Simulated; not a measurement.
# Sc2In2Ag4, PBE: a self-consistent calculation at fixed positions

Program: an electronic-structure code (development build), plane waves with its own PAW datasets. The cell is a slab in vacuum. It was generated, and needn't be a real material.

## Input

Lengths are in Å, energies in eV and positions fractional. Keys for the starting density, mixing and convergence are left out.

```yaml
crystal:
  lattice:
    - [4.731126, 0.0, 0.0]
    - [-2.378021, 4.057555, 0.0]
    - [0.0, 0.0, 18.334523]
  atoms:
    - { symbol: Sc, position: [0.351464, 0.626778, 0.077461] }
    - { symbol: Sc, position: [0.05901, 0.944098, 0.284686] }
    - { symbol: In, position: [0.746436, 0.304562, 0.188921] }
    - { symbol: In, position: [0.364875, 0.646513, 0.37308] }
    - { symbol: Ag, position: [0.655869, 0.294256, 0.028803] }
    - { symbol: Ag, position: [0.351274, 0.600386, 0.242309] }
    - { symbol: Ag, position: [0.057296, 0.965486, 0.121758] }
    - { symbol: Ag, position: [0.675215, 0.259576, 0.336181] }
kpoints:
  mp_grid: { grid: [5, 5, 1], shift: [0.5, 0.5, 0.0] }
magnetization:
  spin_polarized: false
scf:
  occupations: { method: fermi_dirac }
  lower_state_search: "off"
hamiltonian:
  pseudopotentials: { kind: paw }
  xc: pbe
basis:
  ecutwfc: 420
```

## Result

- Free energy: -45827.9551 eV per cell, -5728.4944 eV per atom (its zero depends on the PAW datasets)
- Energy extrapolated to zero smearing: -45827.8641 eV per cell
- Valence electrons: 124
- k-points at the start of the run: 13
- Spin: not polarised

Electrons near each atom are the smooth valence density's integral over a sphere (radii in Å: Sc 1.40, In 1.40, Ag 1.40). The spheres may overlap, only waves up to 11 Å⁻¹ are summed, and the values aren't ionic charges.

| Atom | Electrons |
|---|---|
| Sc 1 | 9.47 |
| Sc 2 | 9.62 |
| In 3 | 11.60 |
| In 4 | 11.64 |
| Ag 5 | 18.04 |
| Ag 6 | 18.39 |
| Ag 7 | 18.15 |
| Ag 8 | 18.26 |

Long-wave Fourier components of the smooth valence density, as its integral over the cell times exp(-iG·r), in electrons:

| h k l | d, Å | Re | Im |
|---|---|---|---|
| 0 0 1 | 18.334 | 26.3 | -87.7 |
| 0 0 2 | 9.167 | -21.4 | -10.7 |
| 0 0 3 | 6.112 | 22.5 | -10.5 |
| 0 0 4 | 4.584 | -4.67 | -26.4 |
| 1 -1 0 | 4.093 | -16.0 | -4.10 |
| 1 0 0 | 4.082 | -13.7 | 1.80 |
| 0 1 0 | 4.058 | -9.26 | -10.6 |
| 1 -1 1 | 3.994 | 4.66 | -3.94 |
| 1 -1 -1 | 3.994 | -0.74 | -20.7 |
| 1 0 1 | 3.984 | -0.37 | 10.6 |
| 1 0 -1 | 3.984 | 7.62 | -1.70 |
| 0 1 1 | 3.962 | 0.84 | -2.05 |
| 0 1 -1 | 3.962 | 4.87 | -13.6 |
| 1 -1 2 | 3.737 | -8.78 | -23.5 |

This state isn't known to be the ground state.
